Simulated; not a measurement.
# B2Si, PBE: a self-consistent calculation at fixed positions

Program: an electronic-structure code (development build), plane waves with its own PAW datasets. The cell is a known structure type with other elements put in, at an estimated volume. It was generated, and needn't be a real material.

## Input

Lengths are in Å, energies in eV and positions fractional. Keys for the starting density, mixing and convergence are left out.

```yaml
crystal:
  lattice:
    - [3.019215, 0.0, 0.0]
    - [-1.509607, 2.614717, 0.0]
    - [0.0, 0.0, 3.384598]
  atoms:
    - { symbol: B, position: [0.3333, 0.6667, 0.5] }
    - { symbol: B, position: [0.6666, 0.3333, 0.5] }
    - { symbol: Si, position: [0.0, 0.0, 0.0] }
kpoints:
  mp_grid: { grid: [7, 7, 5], shift: [0.0, 0.0, 0.5] }
magnetization:
  spin_polarized: false
scf:
  occupations: { method: fermi_dirac }
  lower_state_search: "off"
hamiltonian:
  pseudopotentials: { kind: paw }
  xc: pbe
basis:
  ecutwfc: 420
```

## Result

- Free energy: -945.9498 eV per cell, -315.3166 eV per atom (its zero depends on the PAW datasets)
- Energy extrapolated to zero smearing: -945.9296 eV per cell
- Valence electrons: 10
- k-points at the start of the run: 48
- Spin: not polarised

Electrons near each atom are the smooth valence density's integral over a sphere (radii in Å: B 1.15, Si 1.40). The spheres may overlap, only waves up to 11 Å⁻¹ are summed, and the values aren't ionic charges.

| Atom | Electrons |
|---|---|
| B 1 | 3.32 |
| B 2 | 3.32 |
| Si 3 | 3.47 |

Long-wave Fourier components of the smooth valence density, as its integral over the cell times exp(-iG·r), in electrons:

| h k l | d, Å | Re | Im |
|---|---|---|---|
| 0 0 1 | 3.385 | -1.92 | 0.00 |
| 0 1 0 | 2.615 | -0.51 | 0.00 |
| 1 0 0 | 2.615 | -0.51 | 0.00 |
| 1 -1 0 | 2.615 | -0.51 | 0.00 |
| 0 1 1 | 2.069 | 0.68 | 0.00 |
| 0 1 -1 | 2.069 | 0.68 | 0.00 |
| 1 0 1 | 2.069 | 0.68 | 0.00 |
| 1 0 -1 | 2.069 | 0.68 | 0.00 |
| 1 -1 1 | 2.069 | 0.68 | 0.00 |
| 1 -1 -1 | 2.069 | 0.68 | 0.00 |
| 0 0 2 | 1.692 | 0.37 | 0.00 |
| 1 1 0 | 1.510 | -0.20 | 0.00 |
| 1 -2 0 | 1.510 | -0.20 | 0.00 |
| 2 -1 0 | 1.510 | -0.20 | 0.00 |

This state isn't known to be the ground state.
